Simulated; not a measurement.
# Pd3BPr, PBE: a self-consistent calculation at fixed positions

Program: an electronic-structure code (development build), plane waves with its own PAW datasets. The cell is a known structure type with other elements put in, then strained and with its atoms displaced. It was generated, and needn't be a real material.

## Input

Lengths are in Å, energies in eV and positions fractional. Keys for the starting density, mixing and convergence are left out.

```yaml
crystal:
  lattice:
    - [4.085316, -0.112361, -0.037956]
    - [-0.112361, 3.77924, 0.066229]
    - [-0.048084, 0.083901, 5.1732]
  atoms:
    - { symbol: Pd, position: [0.031596, 0.452689, 0.527274] }
    - { symbol: Pd, position: [0.465897, 0.035653, 0.551544] }
    - { symbol: B, position: [0.52979, 0.566635, 0.640309] }
    - { symbol: Pr, position: [0.983522, 0.054765, 0.047419] }
    - { symbol: Pd, position: [0.521356, 0.509421, 0.135863] }
kpoints:
  mp_grid: { grid: [5, 5, 4], shift: [0.5, 0.5, 0.0] }
magnetization:
  spin_polarized: false
scf:
  occupations: { method: fermi_dirac }
  lower_state_search: "off"
hamiltonian:
  pseudopotentials: { kind: paw }
  xc: pbe
basis:
  ecutwfc: 420
```

## Result

- Free energy: -28009.8667 eV per cell, -5601.9733 eV per atom (its zero depends on the PAW datasets)
- Energy extrapolated to zero smearing: -28009.6342 eV per cell
- Valence electrons: 70
- k-points at the start of the run: 51
- Spin: not polarised

Electrons near each atom are the smooth valence density's integral over a sphere (radii in Å: Pd 1.40, B 1.15, Pr 1.40). The spheres may overlap, only waves up to 11 Å⁻¹ are summed, and the values aren't ionic charges.

| Atom | Electrons |
|---|---|
| Pd 1 | 17.62 |
| Pd 2 | 17.86 |
| B 3 | 3.24 |
| Pr 4 | 10.56 |
| Pd 5 | 17.47 |

Long-wave Fourier components of the smooth valence density, as its integral over the cell times exp(-iG·r), in electrons:

| h k l | d, Å | Re | Im |
|---|---|---|---|
| 0 0 1 | 5.170 | -12.1 | -5.06 |
| 1 0 0 | 4.080 | -7.92 | -2.68 |
| 0 1 0 | 3.773 | -7.97 | -7.92 |
| 1 0 -1 | 3.230 | -4.23 | 1.96 |
| 1 0 1 | 3.176 | 0.62 | 10.7 |
| 0 1 1 | 3.097 | -0.68 | 12.2 |
| 0 1 -1 | 3.001 | -2.58 | -3.90 |
| 1 -1 0 | 2.852 | -2.89 | 2.32 |
| 1 1 0 | 2.695 | -5.24 | -4.76 |
| 0 0 2 | 2.585 | 19.7 | -23.1 |
| 1 -1 -1 | 2.537 | 26.5 | 12.7 |
| 1 -1 1 | 2.459 | 26.1 | -11.5 |
| 1 1 1 | 2.402 | 26.1 | -13.0 |
| 1 1 -1 | 2.378 | 28.0 | 11.0 |

This state isn't known to be the ground state.
